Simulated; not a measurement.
# Ag2Hg2As2S6, r2SCAN: a self-consistent calculation at fixed positions

Program: an electronic-structure code (development build), plane waves with its own PAW datasets. The cell is strained, with displaced atoms. It was generated, and needn't be a real material.

## Input

Lengths are in Å, energies in eV and positions fractional. Keys for the starting density, mixing and convergence are left out.

```yaml
crystal:
  lattice:
    - [-7.683671, -0.007919, 0.033823]
    - [-1.422234, -5.622824, 2.991666]
    - [-1.410675, 5.628911, 3.008518]
  atoms:
    - { symbol: Ag, position: [0.718333, 0.984734, 0.007454] }
    - { symbol: Ag, position: [0.240949, 0.978325, 0.961789] }
    - { symbol: Hg, position: [0.180964, 0.697351, 0.342577] }
    - { symbol: Hg, position: [0.706681, 0.33205, 0.673361] }
    - { symbol: As, position: [0.714052, 0.694925, 0.398244] }
    - { symbol: As, position: [0.22989, 0.374556, 0.625141] }
    - { symbol: S, position: [0.551664, 0.448001, 0.465418] }
    - { symbol: S, position: [0.098728, 0.404913, 0.395835] }
    - { symbol: S, position: [0.005149, 0.169104, 0.724923] }
    - { symbol: S, position: [0.523729, 0.77633, 0.199468] }
    - { symbol: S, position: [0.604886, 0.989662, 0.698482] }
    - { symbol: S, position: [0.069251, 0.760182, 0.027631] }
kpoints:
  mp_grid: { grid: [3, 4, 4], shift: [0.5, 0.5, 0.5] }
magnetization:
  spin_polarized: false
scf:
  occupations: { method: cold, width: 0.0224 }
  lower_state_search: "off"
hamiltonian:
  pseudopotentials: { kind: paw }
  xc: r2scan
basis:
  ecutwfc: 500
```

## Result

- Free energy: -58025.6569 eV per cell, -4835.4714 eV per atom (its zero depends on the PAW datasets)
- Energy extrapolated to zero smearing: -58025.6569 eV per cell
- Valence electrons: 144
- k-points at the start of the run: 24
- Spin: not polarised

Electrons near each atom are the smooth valence density's integral over a sphere (radii in Å: Ag 1.40, Hg 1.40, As 1.40, S 1.32). The spheres may overlap, only waves up to 11 Å⁻¹ are summed, and the values aren't ionic charges.

| Atom | Electrons |
|---|---|
| Ag 1 | 17.98 |
| Ag 2 | 18.06 |
| Hg 3 | 18.66 |
| Hg 4 | 18.72 |
| As 5 | 14.88 |
| As 6 | 14.21 |
| S 7 | 5.46 |
| S 8 | 5.69 |
| S 9 | 5.27 |
| S 10 | 5.30 |
| S 11 | 6.21 |
| S 12 | 5.44 |

Long-wave Fourier components of the smooth valence density, as the integral over the cell of the density times exp(-iG·r), in electrons:

| h k l | d, Å | Re | Im |
|---|---|---|---|
| 1 0 0 | 6.934 | -1.08 | 0.74 |
| 0 1 -1 | 5.626 | 8.43 | 3.01 |
| 0 0 1 | 5.292 | -8.36 | 5.27 |
| 1 0 1 | 5.283 | -8.06 | -5.16 |
| 1 1 0 | 5.282 | 5.06 | 6.23 |
| 0 1 0 | 5.279 | 5.16 | 9.47 |
| 1 1 -1 | 4.375 | -4.46 | -7.49 |
| 1 -1 1 | 4.362 | -2.49 | -2.68 |
| 1 0 -1 | 3.599 | 8.05 | 1.75 |
| 2 1 0 | 3.594 | 1.06 | 2.35 |
| 1 -1 0 | 3.592 | -9.52 | 2.21 |
| 2 0 1 | 3.591 | -5.35 | 2.81 |
| 2 0 0 | 3.467 | -54.8 | -43.8 |
| 1 1 1 | 3.318 | 6.70 | 2.47 |

This state isn't known to be the ground state.
